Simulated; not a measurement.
# Pd4, PBE: a self-consistent calculation at fixed positions

Program: an electronic-structure code (development build), plane waves with its own PAW datasets. The cell is strained, with displaced atoms. It was generated, and needn't be a real material.

## Input

Lengths are in Å, energies in eV and positions fractional. Keys for the starting density, mixing and convergence are left out.

```yaml
crystal:
  lattice:
    - [-3.916809, -0.021509, 0.006874]
    - [-0.006874, 0.031477, 3.986191]
    - [1.976477, 4.013961, 2.021136]
  atoms:
    - { symbol: Pd, position: [0.001756, 0.013528, 0.015789] }
    - { symbol: Pd, position: [0.539126, 0.450065, 0.062915] }
    - { symbol: Pd, position: [0.713524, 0.773309, 0.48895] }
    - { symbol: Pd, position: [0.255681, 0.258128, 0.526171] }
kpoints:
  mp_grid: { grid: [5, 5, 5], shift: [0.0, 0.5, 0.5] }
magnetization:
  spin_polarized: false
scf:
  occupations: { method: fermi_dirac }
  lower_state_search: "off"
hamiltonian:
  pseudopotentials: { kind: paw }
  xc: pbe
basis:
  ecutwfc: 420
```

## Result

- Free energy: -27891.1292 eV per cell, -6972.7823 eV per atom (its zero depends on the PAW datasets)
- Energy extrapolated to zero smearing: -27890.9973 eV per cell
- Valence electrons: 72
- k-points at the start of the run: 63
- Spin: not polarised

Electrons near each atom are the smooth valence density's integral over a sphere (radii in Å: Pd 1.40). The spheres may overlap, only waves up to 11 Å⁻¹ are summed, and the values aren't ionic charges.

| Atom | Electrons |
|---|---|
| Pd 1 | 17.28 |
| Pd 2 | 17.33 |
| Pd 3 | 17.32 |
| Pd 4 | 17.28 |

Long-wave Fourier components of the smooth valence density, as its integral over the cell times exp(-iG·r), in electrons:

| h k l | d, Å | Re | Im |
|---|---|---|---|
| 0 0 1 | 3.987 | -0.92 | -5.42 |
| 0 1 1 | 3.588 | 1.62 | -1.60 |
| 0 1 0 | 3.543 | 1.83 | -5.26 |
| 1 0 -1 | 3.531 | 0.50 | -0.73 |
| 1 0 0 | 3.500 | -3.01 | 2.67 |
| 1 1 0 | 2.799 | 0.00 | -0.26 |
| 1 -1 -1 | 2.789 | 0.37 | -5.16 |
| 1 -1 -2 | 2.306 | 34.4 | 9.57 |
| 1 1 1 | 2.294 | 34.5 | -5.45 |
| 1 1 -1 | 2.287 | 34.5 | 4.79 |
| 1 -1 0 | 2.265 | 33.1 | -0.65 |
| 0 1 2 | 2.228 | -2.51 | 2.15 |
| 1 0 -2 | 2.211 | 2.79 | -2.50 |
| 0 1 -1 | 2.195 | -0.73 | -5.25 |

This state isn't known to be the ground state.
